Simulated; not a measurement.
# Cd4Lu, r2SCAN: a self-consistent calculation at fixed positions

Program: an electronic-structure code (development build), plane waves with its own PAW datasets. The cell is a known structure type with other elements put in, then strained and with its atoms displaced. It was generated, and needn't be a real material.

## Input

Lengths are in Å, energies in eV and positions fractional. Keys for the starting density, mixing and convergence are left out.

```yaml
crystal:
  lattice:
    - [0.000529, -0.002139, 4.282915]
    - [3.418899, -3.416637, 2.143597]
    - [3.443356, 3.441624, -2.142748]
  atoms:
    - { symbol: Cd, position: [0.419645, 0.81302, 0.616044] }
    - { symbol: Cd, position: [0.20798, 0.391845, 0.795339] }
    - { symbol: Cd, position: [0.593981, 0.206811, 0.414845] }
    - { symbol: Cd, position: [0.79952, 0.552626, 0.144475] }
    - { symbol: Lu, position: [0.983433, 0.011246, 0.027627] }
kpoints:
  mp_grid: { grid: [5, 4, 4], shift: [0.5, 0.5, 0.0] }
magnetization:
  spin_polarized: false
scf:
  occupations: { method: gaussian, width: 0.202 }
  lower_state_search: "off"
hamiltonian:
  pseudopotentials: { kind: paw }
  xc: r2scan
basis:
  ecutwfc: 500
```

## Result

- Free energy: -47815.9814 eV per cell, -9563.1963 eV per atom (its zero depends on the PAW datasets)
- Energy extrapolated to zero smearing: -47815.9559 eV per cell
- Valence electrons: 105
- k-points at the start of the run: 40
- Spin: not polarised

Electrons near each atom are the smooth valence density's integral over a sphere (radii in Å: Cd 1.40, Lu 1.40). The spheres may overlap, only waves up to 11 Å⁻¹ are summed, and the values aren't ionic charges.

| Atom | Electrons |
|---|---|
| Cd 1 | 18.89 |
| Cd 2 | 18.92 |
| Cd 3 | 18.89 |
| Cd 4 | 18.97 |
| Lu 5 | 22.99 |

Long-wave Fourier components of the smooth valence density, as its integral over the cell times exp(-iG·r), in electrons:

| h k l | d, Å | Re | Im |
|---|---|---|---|
| 0 0 1 | 4.868 | 8.82 | 1.88 |
| 0 1 0 | 4.832 | 2.99 | -7.33 |
| 1 1 -1 | 3.634 | 4.98 | 3.73 |
| 1 1 0 | 3.634 | 4.04 | -3.25 |
| 1 0 -1 | 3.633 | 8.34 | 10.4 |
| 1 0 0 | 3.631 | 1.65 | 2.91 |
| 0 1 1 | 3.431 | -5.05 | -0.36 |
| 0 1 -1 | 3.428 | 2.67 | 2.51 |
| 1 0 -2 | 2.499 | -1.07 | 16.1 |
| 1 1 -2 | 2.499 | 59.6 | 2.55 |
| 1 1 1 | 2.499 | 3.42 | -11.4 |
| 1 0 1 | 2.497 | 60.7 | -0.54 |
| 1 2 0 | 2.490 | 59.0 | 2.72 |
| 1 2 -1 | 2.490 | -0.63 | 4.07 |

This state isn't known to be the ground state.
